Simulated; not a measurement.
# H3LiEu, HSE06: a self-consistent calculation at fixed positions

Program: an electronic-structure code (development build), plane waves with its own PAW datasets. The cell is strained, with displaced atoms. It was generated, and needn't be a real material.

## Input

Lengths are in Å, energies in eV and positions fractional. Keys for the starting density, mixing and convergence are left out.

```yaml
crystal:
  lattice:
    - [3.904295, 0.005116, 0.04705]
    - [0.005116, 3.777714, -0.057857]
    - [0.04705, -0.057857, 3.751767]
  atoms:
    - { symbol: H, position: [0.506958, 0.997946, 0.022408], spin: 0.0 }
    - { symbol: H, position: [0.020814, 0.5193, 0.996157], spin: 0.0 }
    - { symbol: H, position: [0.015217, 0.998872, 0.492259], spin: 0.0 }
    - { symbol: Li, position: [0.010211, 0.995606, 0.031113], spin: 0.0 }
    - { symbol: Eu, position: [0.519467, 0.504782, 0.49986], spin: 7.0 }
kpoints:
  mp_grid: { grid: [3, 3, 3], shift: [0, 0, 0] }
magnetization:
  spin_polarized: true
scf:
  occupations: { method: gaussian, width: 0.0491 }
hamiltonian:
  pseudopotentials: { kind: paw }
  xc: hse06
basis:
  ecutwfc: 420
```

## Result

The hybrid ran on the mesh above. Its free energy and density were then corrected to a 5×5×5 mesh, by adding the change that a PBE run showed between the two meshes.

- Free energy: -9023.9460 eV per cell, -1804.7892 eV per atom (its zero depends on the PAW datasets)
- Valence electrons: 23
- k-points at the start of the run: 14
- Spin: collinear
- Total spin moment of the cell: about 7.0 μB

Electrons near each atom are the smooth valence density's integral over a sphere (radii in Å: H 0.66, Li 1.40, Eu 1.40). The spheres may overlap, only waves up to 11 Å⁻¹ are summed, and the values aren't ionic charges. The spin moments are the program's own, from other spheres that don't overlap.

| Atom | Electrons | Spin moment, μB |
|---|---|---|
| H 1 | 0.65 | -0.02 |
| H 2 | 0.65 | -0.02 |
| H 3 | 0.65 | -0.02 |
| Li 4 | 3.13 | 0.00 |
| Eu 5 | 14.81 | 6.80 |

Long-wave Fourier components of the smooth valence density, as its integral over the cell times exp(-iG·r), in electrons:

| h k l | d, Å | Re | Im |
|---|---|---|---|
| 1 0 0 | 3.903 | -8.67 | 1.14 |
| 0 1 0 | 3.776 | -8.55 | 0.54 |
| 0 0 1 | 3.750 | -8.58 | -0.58 |
| 1 0 1 | 2.738 | 9.99 | -1.47 |
| 1 1 0 | 2.719 | 9.95 | -1.28 |
| 1 -1 0 | 2.710 | 9.97 | -1.01 |
| 0 1 -1 | 2.703 | 9.93 | 0.38 |
| 1 0 -1 | 2.671 | 9.80 | -0.93 |
| 0 1 1 | 2.621 | 9.67 | -0.61 |
| 1 -1 1 | 2.238 | -7.39 | 0.34 |
| 1 1 -1 | 2.206 | -7.10 | 1.50 |
| 1 1 1 | 2.196 | -7.07 | 0.94 |
| 1 -1 -1 | 2.156 | -6.89 | 0.85 |
| 2 0 0 | 1.952 | 8.48 | -1.85 |

This state isn't known to be the ground state.
